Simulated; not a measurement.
# Cd2Hg2O4Ce3As3, a composed functional: a self-consistent calculation at fixed positions

Program: an electronic-structure code (development build), plane waves with its own PAW datasets. The cell is a stack of two films. It was generated, and needn't be a real material.

## Input

Lengths are in Å, energies in eV and positions fractional. Keys for the starting density, mixing and convergence are left out.

```yaml
crystal:
  lattice:
    - [3.906079, -0.000775, 0.011938]
    - [1.943602, -3.392354, 0.006339]
    - [0.069297, -0.002685, 22.605424]
  atoms:
    - { symbol: Cd, position: [0.138029, 0.026113, 0.184709] }
    - { symbol: Cd, position: [0.165869, 0.021826, 0.394843] }
    - { symbol: Hg, position: [0.645879, 0.469086, 0.07982] }
    - { symbol: Hg, position: [0.672825, 0.519208, 0.290394] }
    - { symbol: O, position: [0.416724, 0.37142, 0.021698] }
    - { symbol: O, position: [0.449098, 0.373838, 0.2281] }
    - { symbol: O, position: [0.769211, 0.699606, 0.140477] }
    - { symbol: O, position: [0.841083, 0.680074, 0.354615] }
    - { symbol: Ce, position: [0.200704, 0.794891, 0.565814] }
    - { symbol: Ce, position: [0.560377, 0.125645, 0.75725] }
    - { symbol: Ce, position: [0.918162, 0.433854, 0.958921] }
    - { symbol: As, position: [0.599941, 0.075184, 0.473012] }
    - { symbol: As, position: [0.893851, 0.428857, 0.66268] }
    - { symbol: As, position: [0.247733, 0.773605, 0.857908] }
kpoints:
  mp_grid: { grid: [5, 5, 1], shift: [0.0, 0.0, 0.0] }
magnetization:
  spin_polarized: false
scf:
  occupations: { method: fermi_dirac, width: 0.1022 }
  lower_state_search: "off"
hamiltonian:
  pseudopotentials: { kind: paw }
  xc: { exchange: slater, correlation: pbe }
basis:
  ecutwfc: 420
```

## Result

- Free energy: -78375.1289 eV per cell, -5598.2235 eV per atom (its zero depends on the PAW datasets)
- Energy extrapolated to zero smearing: -78374.7745 eV per cell
- Valence electrons: 185
- k-points at the start of the run: 13
- Spin: not polarised

Electrons near each atom are the smooth valence density's integral over a sphere (radii in Å: Cd 1.40, Hg 1.40, O 0.95, Ce 1.40, As 1.40). The spheres may overlap, only waves up to 11 Å⁻¹ are summed, and the values aren't ionic charges.

| Atom | Electrons |
|---|---|
| Cd 1 | 18.57 |
| Cd 2 | 18.69 |
| Hg 3 | 19.58 |
| Hg 4 | 19.21 |
| O 5 | 5.79 |
| O 6 | 5.55 |
| O 7 | 5.60 |
| O 8 | 5.61 |
| Ce 9 | 9.25 |
| Ce 10 | 9.23 |
| Ce 11 | 9.31 |
| As 12 | 13.99 |
| As 13 | 13.95 |
| As 14 | 13.86 |

Long-wave Fourier components of the smooth valence density, as its integral over the cell times exp(-iG·r), in electrons:

| h k l | d, Å | Re | Im |
|---|---|---|---|
| 0 0 1 | 22.605 | -0.46 | -33.9 |
| 0 0 2 | 11.303 | -7.46 | -1.08 |
| 0 0 3 | 7.535 | -1.33 | -10.7 |
| 0 0 4 | 5.651 | -12.4 | 6.01 |
| 0 0 5 | 4.521 | 0.69 | -12.7 |
| 0 0 6 | 3.768 | 6.18 | -8.55 |
| 0 1 0 | 3.392 | -6.59 | -3.11 |
| 1 0 0 | 3.389 | -2.11 | 5.93 |
| 1 1 0 | 3.381 | 22.8 | -39.4 |
| 0 1 1 | 3.354 | -29.4 | -0.23 |
| 0 1 -1 | 3.354 | -23.7 | 2.72 |
| 1 0 1 | 3.354 | 0.79 | 5.96 |
| 1 0 -1 | 3.349 | -13.5 | -4.59 |
| 1 1 1 | 3.347 | -10.7 | -14.5 |

This state isn't known to be the ground state.
